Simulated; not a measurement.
# SnMnPd2, PBE: a self-consistent calculation at fixed positions

Program: an electronic-structure code (development build), plane waves with its own PAW datasets. The cell is strained, with displaced atoms. It was generated, and needn't be a real material.

## Input

Lengths are in Å, energies in eV and positions fractional. Keys for the starting density, mixing and convergence are left out.

```yaml
crystal:
  lattice:
    - [-0.003308, 3.194729, 3.240287]
    - [3.195935, 0.021057, 3.215922]
    - [3.216993, 3.191422, -1.0e-06]
  atoms:
    - { symbol: Sn, position: [0.481271, 0.514675, 0.501393] }
    - { symbol: Mn, position: [0.016933, 0.995362, 0.99385] }
    - { symbol: Pd, position: [0.255033, 0.249738, 0.250191] }
    - { symbol: Pd, position: [0.731524, 0.760331, 0.756919] }
kpoints:
  mp_grid: { grid: [5, 5, 5], shift: [0.5, 0.5, 0.5] }
magnetization:
  spin_polarized: false
scf:
  occupations: { method: fermi_dirac }
  lower_state_search: "off"
hamiltonian:
  pseudopotentials: { kind: paw }
  xc: pbe
basis:
  ecutwfc: 420
```

## Result

- Free energy: -23868.4152 eV per cell, -5967.1038 eV per atom (its zero depends on the PAW datasets)
- Energy extrapolated to zero smearing: -23868.2646 eV per cell
- Valence electrons: 65
- k-points at the start of the run: 63
- Spin: not polarised

Electrons near each atom are the smooth valence density's integral over a sphere (radii in Å: Sn 1.40, Mn 1.40, Pd 1.40). The spheres may overlap, only waves up to 11 Å⁻¹ are summed, and the values aren't ionic charges.

| Atom | Electrons |
|---|---|
| Sn 1 | 12.34 |
| Mn 2 | 14.24 |
| Pd 3 | 17.36 |
| Pd 4 | 17.36 |

Long-wave Fourier components of the smooth valence density, as its integral over the cell times exp(-iG·r), in electrons:

| h k l | d, Å | Re | Im |
|---|---|---|---|
| 1 0 0 | 3.714 | 0.11 | -2.45 |
| 1 1 1 | 3.709 | 2.61 | -0.61 |
| 0 0 1 | 3.709 | 2.65 | 0.52 |
| 0 1 0 | 3.676 | 3.03 | 1.19 |
| 1 1 0 | 3.228 | -5.17 | -0.89 |
| 0 1 1 | 3.208 | -5.13 | 1.20 |
| 1 0 1 | 3.182 | -5.13 | -0.29 |
| 1 0 -1 | 2.284 | 32.1 | 0.68 |
| 2 1 1 | 2.275 | 32.0 | 0.13 |
| 1 2 1 | 2.267 | 32.0 | -1.30 |
| 1 1 2 | 2.266 | 32.0 | -0.55 |
| 0 1 -1 | 2.258 | 31.9 | -0.74 |
| 1 -1 0 | 2.253 | 31.5 | 1.40 |
| 2 1 0 | 1.950 | 3.82 | -1.99 |

This state isn't known to be the ground state.
